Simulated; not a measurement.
# Zn2Al4O8, r2SCAN: a self-consistent calculation at fixed positions

Program: an electronic-structure code (development build), plane waves with its own PAW datasets. The cell is strained, with displaced atoms. It was generated, and needn't be a real material.

## Input

Lengths are in Å, energies in eV and positions fractional. Keys for the starting density, mixing and convergence are left out.

```yaml
crystal:
  lattice:
    - [0.00922, 3.987785, 3.966854]
    - [3.954256, 0.001691, 3.974384]
    - [3.954279, 3.995338, 0.001667]
  atoms:
    - { symbol: Zn, position: [0.13217, 0.134636, 0.109946] }
    - { symbol: Zn, position: [0.887818, 0.879652, 0.875449] }
    - { symbol: Al, position: [0.500514, 0.512938, 0.471884] }
    - { symbol: Al, position: [0.994771, 0.508384, 0.501508] }
    - { symbol: Al, position: [0.509668, 0.483275, 0.988946] }
    - { symbol: Al, position: [0.508125, 0.022705, 0.465036] }
    - { symbol: O, position: [0.279237, 0.264767, 0.235871] }
    - { symbol: O, position: [0.290277, 0.698649, 0.756979] }
    - { symbol: O, position: [0.266705, 0.27672, 0.686378] }
    - { symbol: O, position: [0.737636, 0.291234, 0.722657] }
    - { symbol: O, position: [0.698624, 0.271914, 0.264007] }
    - { symbol: O, position: [0.745867, 0.706787, 0.747597] }
    - { symbol: O, position: [0.268599, 0.729197, 0.239035] }
    - { symbol: O, position: [0.74143, 0.726385, 0.293076] }
kpoints:
  mp_grid: { grid: [4, 4, 4], shift: [0.0, 0.0, 0.5] }
magnetization:
  spin_polarized: false
scf:
  occupations: { method: fermi_dirac, width: 0.0173 }
  lower_state_search: "off"
hamiltonian:
  pseudopotentials: { kind: paw }
  xc: r2scan
basis:
  ecutwfc: 500
```

## Result

- Free energy: -13379.8313 eV per cell, -955.7022 eV per atom (its zero depends on the PAW datasets)
- Energy extrapolated to zero smearing: -13379.8313 eV per cell
- Valence electrons: 84
- k-points at the start of the run: 32
- Spin: not polarised

Electrons near each atom are the smooth valence density's integral over a sphere (radii in Å: Zn 1.40, Al 1.40, O 0.95). The spheres may overlap, only waves up to 11 Å⁻¹ are summed, and the values aren't ionic charges.

| Atom | Electrons |
|---|---|
| Zn 1 | 12.20 |
| Zn 2 | 12.13 |
| Al 3 | 4.55 |
| Al 4 | 4.33 |
| Al 5 | 4.82 |
| Al 6 | 4.05 |
| O 7 | 5.98 |
| O 8 | 5.93 |
| O 9 | 5.97 |
| O 10 | 5.96 |
| O 11 | 6.02 |
| O 12 | 5.94 |
| O 13 | 5.93 |
| O 14 | 5.98 |

Long-wave Fourier components of the smooth valence density, as the integral over the cell of the density times exp(-iG·r), in electrons:

| h k l | d, Å | Re | Im |
|---|---|---|---|
| 1 1 1 | 4.589 | -6.02 | 1.07 |
| 0 1 0 | 4.586 | 2.87 | -0.99 |
| 0 0 1 | 4.586 | 8.17 | 0.10 |
| 1 0 0 | 4.575 | 5.48 | -0.70 |
| 1 0 1 | 3.991 | 0.65 | -0.36 |
| 1 1 0 | 3.970 | 0.64 | 0.90 |
| 0 1 1 | 3.950 | 0.87 | -0.81 |
| 0 1 -1 | 2.817 | 17.2 | 2.42 |
| 2 1 1 | 2.812 | -17.1 | 2.53 |
| 1 1 2 | 2.811 | -17.2 | 0.78 |
| 1 -1 0 | 2.804 | 17.6 | -1.96 |
| 1 2 1 | 2.803 | -17.1 | 1.12 |
| 1 0 -1 | 2.797 | 17.1 | -4.41 |
| 1 0 2 | 2.405 | -10.1 | -0.73 |

This state isn't known to be the ground state.
